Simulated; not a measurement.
# O6Ti2Hg2, r2SCAN: a self-consistent calculation at fixed positions

Program: an electronic-structure code (development build), plane waves with its own PAW datasets. The cell matches entry 1528887 of the Crystallography Open Database, at 0.988 times its volume per atom.

## Input

Lengths are in Å, energies in eV and positions fractional. Keys for the starting density, mixing and convergence are left out.

```yaml
crystal:
  lattice:
    - [2.678617, 4.6395, 0.0]
    - [-2.678617, 4.6395, 0.0]
    - [-2.678617, 1.546497, 4.517077]
  atoms:
    - { symbol: O, position: [0.665, 0.085, 0.75] }
    - { symbol: O, position: [0.25, 0.915, 0.75] }
    - { symbol: O, position: [0.835, 0.5, 0.75] }
    - { symbol: O, position: [0.75, 0.085, 0.25] }
    - { symbol: O, position: [0.335, 0.915, 0.25] }
    - { symbol: O, position: [0.165, 0.5, 0.25] }
    - { symbol: Ti, position: [0.0, 0.0, 0.0] }
    - { symbol: Ti, position: [0.5, 0.0, 0.5] }
    - { symbol: Hg, position: [0.25, 0.5, 0.75] }
    - { symbol: Hg, position: [0.75, 0.5, 0.25] }
kpoints:
  mp_grid: { grid: [4, 5, 4], shift: [0.5, 0.0, 0.0] }
magnetization:
  spin_polarized: false
scf:
  occupations: { method: fermi_dirac }
  lower_state_search: "off"
hamiltonian:
  pseudopotentials: { kind: paw }
  xc: r2scan
basis:
  ecutwfc: 500
```

## Result

- Free energy: -36081.1278 eV per cell, -3608.1128 eV per atom (its zero depends on the PAW datasets)
- Energy extrapolated to zero smearing: -36081.1278 eV per cell
- Valence electrons: 100
- k-points at the start of the run: 40
- Spin: not polarised

Electrons near each atom are the smooth valence density's integral over a sphere (radii in Å: O 0.95, Ti 1.40, Hg 1.40). The spheres may overlap, only waves up to 11 Å⁻¹ are summed, and the values aren't ionic charges.

| Atom | Electrons |
|---|---|
| O 1 | 5.74 |
| O 2 | 5.74 |
| O 3 | 5.74 |
| O 4 | 5.74 |
| O 5 | 5.74 |
| O 6 | 5.74 |
| Ti 7 | 11.82 |
| Ti 8 | 11.82 |
| Hg 9 | 18.50 |
| Hg 10 | 18.50 |

Long-wave Fourier components of the smooth valence density, as its integral over the cell times exp(-iG·r), in electrons:

| h k l | d, Å | Re | Im |
|---|---|---|---|
| 0 1 0 | 3.828 | -5.33 | 0.00 |
| 1 0 -1 | 3.828 | -5.33 | 0.00 |
| 1 1 1 | 3.828 | -5.33 | 0.00 |
| 0 1 2 | 2.736 | 30.1 | 0.00 |
| 1 0 1 | 2.736 | 30.1 | 0.00 |
| 1 1 -1 | 2.736 | 30.1 | 0.00 |
| 1 2 1 | 2.679 | 25.3 | 0.00 |
| 1 -1 -1 | 2.679 | 25.3 | 0.00 |
| 2 1 0 | 2.679 | 25.3 | 0.00 |
| 1 2 0 | 2.304 | 13.7 | 0.00 |
| 1 2 2 | 2.304 | -13.7 | 0.00 |
| 1 -1 0 | 2.304 | -13.7 | 0.00 |
| 1 -1 -2 | 2.304 | 13.7 | 0.00 |
| 2 1 1 | 2.304 | 13.7 | 0.00 |

This state isn't known to be the ground state.
